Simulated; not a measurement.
# SnGaGe2Li2, r2SCAN: a self-consistent calculation at fixed positions

Program: an electronic-structure code (development build), plane waves with its own PAW datasets. The cell is a crystal's, with a point defect. It was generated, and needn't be a real material.

## Input

Lengths are in Å, energies in eV and positions fractional. Keys for the starting density, mixing and convergence are left out.

```yaml
crystal:
  lattice:
    - [4.259359, 0.007903, 0.107305]
    - [-2.122836, 3.555349, -0.011541]
    - [0.174335, 0.079002, 6.89766]
  atoms:
    - { symbol: Sn, position: [0.36456, 0.711629, 0.117561] }
    - { symbol: Ga, position: [0.709908, 0.361579, 0.550327] }
    - { symbol: Ge, position: [0.247542, 0.581686, 0.446455] }
    - { symbol: Ge, position: [0.618704, 0.341843, 0.976975] }
    - { symbol: Li, position: [0.987192, 0.993714, 0.261508] }
    - { symbol: Li, position: [0.003672, 0.010229, 0.738301] }
kpoints:
  mp_grid: { grid: [5, 5, 3], shift: [0.0, 0.5, 0.5] }
magnetization:
  spin_polarized: false
scf:
  occupations: { method: fermi_dirac }
  lower_state_search: "off"
hamiltonian:
  pseudopotentials: { kind: paw }
  xc: r2scan
basis:
  ecutwfc: 500
```

## Result

- Free energy: -18842.8983 eV per cell, -3140.4830 eV per atom (its zero depends on the PAW datasets)
- Energy extrapolated to zero smearing: -18842.8670 eV per cell
- Valence electrons: 61
- k-points at the start of the run: 38
- Spin: not polarised

Electrons near each atom are the smooth valence density's integral over a sphere (radii in Å: Sn 1.40, Ga 1.40, Ge 1.40, Li 1.40). The spheres may overlap, only waves up to 11 Å⁻¹ are summed, and the values aren't ionic charges.

| Atom | Electrons |
|---|---|
| Sn 1 | 12.70 |
| Ga 2 | 12.34 |
| Ge 3 | 13.56 |
| Ge 4 | 13.14 |
| Li 5 | 3.02 |
| Li 6 | 2.59 |

Long-wave Fourier components of the smooth valence density, as its integral over the cell times exp(-iG·r), in electrons:

| h k l | d, Å | Re | Im |
|---|---|---|---|
| 0 0 1 | 6.890 | -2.06 | -7.02 |
| 1 0 0 | 3.657 | -12.4 | -0.82 |
| 1 -1 0 | 3.648 | -14.4 | -1.55 |
| 0 1 0 | 3.559 | -19.7 | -2.26 |
| 0 0 2 | 3.445 | 23.1 | -5.36 |
| 1 0 1 | 3.307 | -21.4 | 4.82 |
| 1 -1 1 | 3.266 | 16.0 | -2.53 |
| 0 1 1 | 3.192 | 17.7 | 1.55 |
| 1 -1 -1 | 3.183 | -7.09 | -8.53 |
| 1 0 -1 | 3.159 | 1.59 | 0.97 |
| 0 1 -1 | 3.132 | -4.05 | -1.56 |
| 1 0 2 | 2.580 | -8.21 | 8.86 |
| 1 -1 2 | 2.545 | -12.9 | -3.76 |
| 0 1 2 | 2.504 | -15.7 | -9.35 |

This state isn't known to be the ground state.
